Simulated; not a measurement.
# O5Hg5Bi, r2SCAN: a self-consistent calculation at fixed positions

Program: an electronic-structure code (development build), plane waves with its own PAW datasets. The cell is a known structure type with other elements put in, then strained and with its atoms displaced. It was generated, and needn't be a real material.

## Input

Lengths are in Å, energies in eV and positions fractional. Keys for the starting density, mixing and convergence are left out.

```yaml
crystal:
  lattice:
    - [-0.023099, 4.748398, -0.236064]
    - [5.801138, -2.401942, 0.112496]
    - [2.309671, 0.307687, -6.325443]
  atoms:
    - { symbol: O, position: [0.459177, 0.049811, 0.902065] }
    - { symbol: O, position: [0.85713, 0.693647, 0.34299] }
    - { symbol: Hg, position: [0.216524, 0.55806, 0.31444] }
    - { symbol: Bi, position: [0.983228, 0.934367, 0.027455] }
    - { symbol: Hg, position: [0.716499, 0.413129, 0.733946] }
    - { symbol: O, position: [0.188382, 0.3053, 0.675952] }
    - { symbol: Hg, position: [0.026548, 0.984882, 0.45812] }
    - { symbol: Hg, position: [0.654515, 0.356873, 0.165695] }
    - { symbol: O, position: [0.834033, 0.668051, 0.793895] }
    - { symbol: O, position: [0.18412, 0.308861, 0.122495] }
    - { symbol: Hg, position: [0.303298, 0.611276, 0.828278] }
kpoints:
  mp_grid: { grid: [4, 4, 3], shift: [0.0, 0.0, 0.0] }
magnetization:
  spin_polarized: false
scf:
  occupations: { method: tetrahedron }
  lower_state_search: "off"
hamiltonian:
  pseudopotentials: { kind: paw }
  xc: r2scan
basis:
  ecutwfc: 500
```

## Result

- Free energy: -84376.1271 eV per cell, -7670.5570 eV per atom (its zero depends on the PAW datasets)
- Valence electrons: 145
- k-points at the start of the run: 26
- Spin: not polarised

Electrons near each atom are the smooth valence density's integral over a sphere (radii in Å: O 0.95, Hg 1.40, Bi 1.40). The spheres may overlap, only waves up to 11 Å⁻¹ are summed, and the values aren't ionic charges.

| Atom | Electrons |
|---|---|
| O 1 | 5.67 |
| O 2 | 5.71 |
| Hg 3 | 18.60 |
| Bi 4 | 12.82 |
| Hg 5 | 19.67 |
| O 6 | 5.53 |
| Hg 7 | 18.61 |
| Hg 8 | 18.67 |
| O 9 | 6.01 |
| O 10 | 5.66 |
| Hg 11 | 18.62 |

Long-wave Fourier components of the smooth valence density, as its integral over the cell times exp(-iG·r), in electrons:

| h k l | d, Å | Re | Im |
|---|---|---|---|
| 0 0 1 | 6.300 | 8.33 | 0.05 |
| 0 1 0 | 5.433 | -29.5 | -0.97 |
| 0 1 1 | 5.071 | -8.98 | -10.7 |
| 1 -1 0 | 4.408 | 9.90 | -13.9 |
| 1 0 0 | 4.270 | 16.7 | -5.75 |
| 1 0 1 | 3.976 | -21.0 | -7.15 |
| 1 -1 -1 | 3.694 | -9.96 | 1.64 |
| 0 1 -1 | 3.552 | -1.67 | 1.28 |
| 1 -1 1 | 3.534 | -7.94 | -7.67 |
| 0 1 2 | 3.257 | 19.9 | 5.57 |
| 1 0 -1 | 3.213 | -11.2 | 13.4 |
| 0 0 2 | 3.150 | -23.1 | 12.8 |
| 1 1 1 | 2.959 | 15.8 | -0.54 |
| 1 -2 0 | 2.938 | 39.4 | -10.7 |

This state isn't known to be the ground state.
